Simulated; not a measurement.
# Mn2S2, PBEsol with spin-orbit coupling: a self-consistent calculation at fixed positions

Program: an electronic-structure code (development build), plane waves with its own PAW datasets. The cell is strained, with displaced atoms. It was generated, and needn't be a real material.

## Input

Lengths are in Å, energies in eV and positions fractional. Keys for the starting density, mixing and convergence are left out.

```yaml
crystal:
  lattice:
    - [3.999891, -0.003782, -0.004618]
    - [-2.003221, 3.525698, -0.012692]
    - [-0.007449, -0.027942, 6.584478]
  atoms:
    - { symbol: Mn, position: [0.342186, 0.68622, 0.98491], spin: 4.5, spin_axis: [1.0, -0.00095, -0.00115] }
    - { symbol: Mn, position: [0.64391, 0.343611, 0.49863], spin: 4.5, spin_axis: [1.0, -0.00095, -0.00115] }
    - { symbol: S, position: [0.299331, 0.60984, 0.349393] }
    - { symbol: S, position: [0.679672, 0.304191, 0.881008] }
kpoints:
  mp_grid: { grid: [5, 5, 3], shift: [0.5, 0.5, 0.5] }
magnetization:
  noncollinear: true
  spin_orbit: true
scf:
  occupations: { method: gaussian, width: 0.0101 }
hamiltonian:
  pseudopotentials: { kind: paw_fr }
  xc: pbesol
basis:
  ecutwfc: 420
```

## Result

- Free energy: -9508.9004 eV per cell, -2377.2251 eV per atom (its zero depends on the PAW datasets)
- Energy extrapolated to zero smearing: -9508.9004 eV per cell
- Valence electrons: 42
- k-points at the start of the run: 75
- Spin: spinor wavefunctions
- Total spin moment of the cell: about (0.0, 0.0, 0.0) μB

Electrons near each atom are the smooth valence density's integral over a sphere (radii in Å: Mn 1.40, S 1.32). The spheres may overlap, only waves up to 11 Å⁻¹ are summed, and the values aren't ionic charges. The spin moments are the program's own, under a smooth weight round each atom that overlaps its neighbours', so an atom can show some of a neighbour's spin and they needn't add up to the total.

| Atom | Electrons | Spin moment (x, y, z), μB |
|---|---|---|
| Mn 1 | 14.12 | 3.93, 0.00, -0.01 |
| Mn 2 | 13.94 | -3.98, 0.00, 0.01 |
| S 3 | 5.37 | -0.08, 0.00, 0.00 |
| S 4 | 5.42 | 0.15, 0.00, 0.00 |

Long-wave Fourier components of the smooth valence density, as its integral over the cell times exp(-iG·r), in electrons:

| h k l | d, Å | Re | Im |
|---|---|---|---|
| 0 0 1 | 6.584 | 0.71 | 0.48 |
| 0 1 0 | 3.524 | -14.3 | -0.05 |
| 1 -1 0 | 3.482 | -13.2 | -0.57 |
| 1 0 0 | 3.476 | -15.4 | -0.73 |
| 0 0 2 | 3.292 | 20.7 | 8.19 |
| 0 1 -1 | 3.118 | 0.09 | 14.6 |
| 0 1 1 | 3.096 | 4.59 | 16.1 |
| 1 0 -1 | 3.082 | 3.33 | -13.0 |
| 1 -1 1 | 3.080 | -0.92 | 14.6 |
| 1 -1 -1 | 3.075 | -5.90 | 16.7 |
| 1 0 1 | 3.066 | -2.51 | -14.2 |
| 0 1 -2 | 2.416 | -7.17 | 2.64 |
| 1 0 -2 | 2.398 | -11.4 | 2.36 |
| 0 1 2 | 2.396 | -8.90 | -2.16 |

This state isn't known to be the ground state.
